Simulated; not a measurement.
# Pd5ZnO, PBE: a self-consistent calculation at fixed positions

Program: an electronic-structure code (development build), plane waves with its own PAW datasets. The cell is a known structure type with other elements put in, at an estimated volume. It was generated, and needn't be a real material.

## Input

Lengths are in Å, energies in eV and positions fractional. Keys for the starting density, mixing and convergence are left out.

```yaml
crystal:
  lattice:
    - [3.739389, 0.0, 0.0]
    - [0.0, 3.739389, 0.0]
    - [0.0, 0.0, 6.567682]
  atoms:
    - { symbol: Pd, position: [0.5, 0.0, 0.7262] }
    - { symbol: Pd, position: [0.0, 0.5, 0.7262] }
    - { symbol: Pd, position: [0.5, 0.0, 0.2738] }
    - { symbol: Pd, position: [0.0, 0.5, 0.2738] }
    - { symbol: Pd, position: [0.0, 0.0, 0.0] }
    - { symbol: Zn, position: [0.5, 0.5, 0.0] }
    - { symbol: O, position: [0.0, 0.0, 0.5] }
kpoints:
  mp_grid: { grid: [5, 5, 3], shift: [0.0, 0.0, 0.5] }
magnetization:
  spin_polarized: false
scf:
  occupations: { method: gaussian, width: 0.0235 }
  lower_state_search: "off"
hamiltonian:
  pseudopotentials: { kind: paw }
  xc: pbe
basis:
  ecutwfc: 420
```

## Result

- Free energy: -38747.8820 eV per cell, -5535.4117 eV per atom (its zero depends on the PAW datasets)
- Energy extrapolated to zero smearing: -38747.8815 eV per cell
- Valence electrons: 108
- k-points at the start of the run: 12
- Spin: not polarised

Electrons near each atom are the smooth valence density's integral over a sphere (radii in Å: Pd 1.40, Zn 1.40, O 0.95). The spheres may overlap, only waves up to 11 Å⁻¹ are summed, and the values aren't ionic charges.

| Atom | Electrons |
|---|---|
| Pd 1 | 17.47 |
| Pd 2 | 17.47 |
| Pd 3 | 17.47 |
| Pd 4 | 17.47 |
| Pd 5 | 17.75 |
| Zn 6 | 11.81 |
| O 7 | 5.47 |

Long-wave Fourier components of the smooth valence density, as its integral over the cell times exp(-iG·r), in electrons:

| h k l | d, Å | Re | Im |
|---|---|---|---|
| 0 0 1 | 6.568 | 12.0 | 0.00 |
| 0 1 0 | 3.739 | 8.90 | 0.00 |
| 1 0 0 | 3.739 | 8.90 | 0.00 |
| 0 0 2 | 3.284 | -21.8 | 0.00 |
| 0 1 1 | 3.250 | -1.01 | 0.00 |
| 0 1 -1 | 3.250 | -1.01 | 0.00 |
| 1 0 1 | 3.250 | -1.01 | 0.00 |
| 1 0 -1 | 3.250 | -1.01 | 0.00 |
| 1 1 0 | 2.644 | -19.5 | 0.00 |
| 1 -1 0 | 2.644 | -19.5 | 0.00 |
| 0 1 2 | 2.467 | 6.00 | 0.00 |
| 0 1 -2 | 2.467 | 6.00 | 0.00 |
| 1 0 2 | 2.467 | 6.00 | 0.00 |
| 1 0 -2 | 2.467 | 6.00 | 0.00 |

This state isn't known to be the ground state.
